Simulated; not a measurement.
# HfK2F6, PBE: a self-consistent calculation at fixed positions

Program: an electronic-structure code (development build), plane waves with its own PAW datasets. The cell is a known structure type with other elements put in, at an estimated volume. It was generated, and needn't be a real material.

## Input

Lengths are in Å, energies in eV and positions fractional. Keys for the starting density, mixing and convergence are left out.

```yaml
crystal:
  lattice:
    - [3.119873, 5.403777, 0.0]
    - [-3.119873, 5.403777, 0.0]
    - [0.0, 0.0, 4.882431]
  atoms:
    - { symbol: Hf, position: [0.0, 0.0, 0.0] }
    - { symbol: K, position: [0.3333, 0.3334, 0.692] }
    - { symbol: K, position: [0.6667, 0.6666, 0.308] }
    - { symbol: F, position: [0.16, 0.68, 0.198] }
    - { symbol: F, position: [0.16, 0.16, 0.198] }
    - { symbol: F, position: [0.68, 0.16, 0.198] }
    - { symbol: F, position: [0.84, 0.32, 0.802] }
    - { symbol: F, position: [0.32, 0.84, 0.802] }
    - { symbol: F, position: [0.84, 0.84, 0.802] }
kpoints:
  mp_grid: { grid: [4, 4, 4], shift: [0.0, 0.0, 0.5] }
magnetization:
  spin_polarized: false
scf:
  occupations: { method: fermi_dirac }
  lower_state_search: "off"
hamiltonian:
  pseudopotentials: { kind: paw }
  xc: pbe
basis:
  ecutwfc: 420
```

## Result

- Free energy: -23660.7210 eV per cell, -2628.9690 eV per atom (its zero depends on the PAW datasets)
- Energy extrapolated to zero smearing: -23660.7210 eV per cell
- Valence electrons: 86
- k-points at the start of the run: 20
- Spin: not polarised

Electrons near each atom are the smooth valence density's integral over a sphere (radii in Å: Hf 1.40, K 1.40, F 0.96). The spheres may overlap, only waves up to 11 Å⁻¹ are summed, and the values aren't ionic charges.

| Atom | Electrons |
|---|---|
| Hf 1 | 24.73 |
| K 2 | 7.77 |
| K 3 | 7.77 |
| F 4 | 6.74 |
| F 5 | 6.74 |
| F 6 | 6.74 |
| F 7 | 6.74 |
| F 8 | 6.74 |
| F 9 | 6.74 |

Long-wave Fourier components of the smooth valence density, as the integral over the cell of the density times exp(-iG·r), in electrons:

| h k l | d, Å | Re | Im |
|---|---|---|---|
| 0 1 0 | 5.404 | 23.5 | 0.00 |
| 1 1 0 | 5.404 | 23.5 | 0.00 |
| 1 0 0 | 5.404 | 23.5 | 0.00 |
| 0 0 1 | 4.882 | 29.2 | 0.00 |
| 0 1 1 | 3.623 | 24.2 | 0.00 |
| 0 1 -1 | 3.623 | 23.3 | 0.00 |
| 1 0 1 | 3.623 | 24.2 | 0.00 |
| 1 0 -1 | 3.623 | 23.3 | 0.00 |
| 1 1 1 | 3.623 | 23.3 | 0.00 |
| 1 1 -1 | 3.623 | 24.2 | 0.00 |
| 1 2 0 | 3.120 | 17.0 | 0.00 |
| 1 -1 0 | 3.120 | 17.0 | 0.00 |
| 2 1 0 | 3.120 | 17.0 | 0.00 |
| 0 2 0 | 2.702 | -3.94 | 0.00 |

This state isn't known to be the ground state.
